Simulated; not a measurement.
# Mn4As2, PBE +U with spin-orbit coupling: a self-consistent calculation at fixed positions

Program: an electronic-structure code (development build), plane waves with its own PAW datasets. The cell is strained, with displaced atoms. It was generated, and needn't be a real material.

## Input

Lengths are in Å, energies in eV and positions fractional. Keys for the starting density, mixing and convergence are left out.

```yaml
crystal:
  lattice:
    - [3.858311, 0.033822, -0.029763]
    - [0.033822, 3.913708, 0.000711]
    - [-0.049576, 0.001184, 6.059827]
  atoms:
    - { symbol: Mn, position: [0.015, 0.992684, 0.012206], spin: 4.5, spin_axis: [-0.00818, 0.0002, 0.99997] }
    - { symbol: Mn, position: [0.509375, 0.51742, 0.976623], spin: 4.5, spin_axis: [-0.00818, 0.0002, 0.99997] }
    - { symbol: Mn, position: [0.53028, 0.957055, 0.650972], spin: 4.5, spin_axis: [-0.00818, 0.0002, 0.99997] }
    - { symbol: Mn, position: [0.994929, 0.470485, 0.35961], spin: 4.5, spin_axis: [-0.00818, 0.0002, 0.99997] }
    - { symbol: As, position: [0.499188, 0.961977, 0.308336] }
    - { symbol: As, position: [0.01213, 0.525833, 0.760895] }
kpoints:
  mp_grid: { grid: [5, 5, 3], shift: [0.5, 0.5, 0.0] }
magnetization:
  noncollinear: true
  spin_orbit: true
scf:
  occupations: { method: gaussian, width: 0.0646 }
hamiltonian:
  pseudopotentials: { kind: paw_fr }
  xc: pbe
  hubbard:
    projectors: all-electron-ortho-atomic
    sites: [{ species: Mn, l: d, u_eff: 6.58 }]
basis:
  ecutwfc: 420
```

## Result

- Free energy: -25297.0611 eV per cell, -4216.1769 eV per atom (its zero depends on the PAW datasets)
- Energy extrapolated to zero smearing: -25297.0604 eV per cell
- Valence electrons: 90
- k-points at the start of the run: 75
- Spin: spinor wavefunctions
- Total spin moment of the cell: about (0.9, -0.6, -2.0) μB

Electrons near each atom are the smooth valence density's integral over a sphere (radii in Å: Mn 1.40, As 1.40). The spheres may overlap, only waves up to 11 Å⁻¹ are summed, and the values aren't ionic charges. The spin moments are the program's own, under a smooth weight round each atom that overlaps its neighbours', so an atom can show some of a neighbour's spin and they needn't add up to the total.

| Atom | Electrons | Spin moment (x, y, z), μB |
|---|---|---|
| Mn 1 | 14.64 | 1.21, 0.45, -3.00 |
| Mn 2 | 14.57 | 1.47, -0.02, -3.50 |
| Mn 3 | 14.52 | -1.31, 2.78, 2.64 |
| Mn 4 | 14.07 | -0.46, -3.75, 1.84 |
| As 5 | 14.69 | -0.04, 0.06, 0.08 |
| As 6 | 14.75 | 0.02, 0.02, -0.04 |

Eigenvalues of the Hubbard occupation matrices (spin and orbital together):

- Mn 1 3d: 0.03 0.06 0.09 0.09 0.84 0.95 0.95 0.96 0.97 0.98
- Mn 2 3d: 0.06 0.09 0.10 0.12 0.30 0.97 0.98 0.98 0.99 0.99
- Mn 3 3d: 0.03 0.07 0.09 0.10 0.17 0.97 0.98 0.99 0.99 0.99
- Mn 4 3d: 0.03 0.04 0.05 0.09 0.11 0.98 0.99 0.99 0.99 1.00

Long-wave Fourier components of the smooth valence density, as its integral over the cell times exp(-iG·r), in electrons:

| h k l | d, Å | Re | Im |
|---|---|---|---|
| 0 0 1 | 6.059 | 6.59 | 2.35 |
| 0 1 0 | 3.913 | -0.23 | 7.51 |
| 1 0 0 | 3.857 | 0.19 | 1.23 |
| 0 1 1 | 3.288 | -6.96 | -5.52 |
| 0 1 -1 | 3.286 | -0.14 | 6.48 |
| 1 0 -1 | 3.278 | 4.89 | -3.05 |
| 1 0 1 | 3.231 | 3.26 | -0.67 |
| 0 0 2 | 3.030 | -2.48 | 10.0 |
| 1 1 0 | 2.771 | -18.3 | -5.09 |
| 1 -1 0 | 2.724 | -17.5 | 6.30 |
| 1 1 -1 | 2.531 | 36.8 | 1.10 |
| 1 1 1 | 2.510 | 26.9 | 0.13 |
| 1 -1 -1 | 2.495 | 30.8 | -5.05 |
| 1 -1 1 | 2.473 | 31.1 | -4.64 |

This state isn't known to be the ground state.
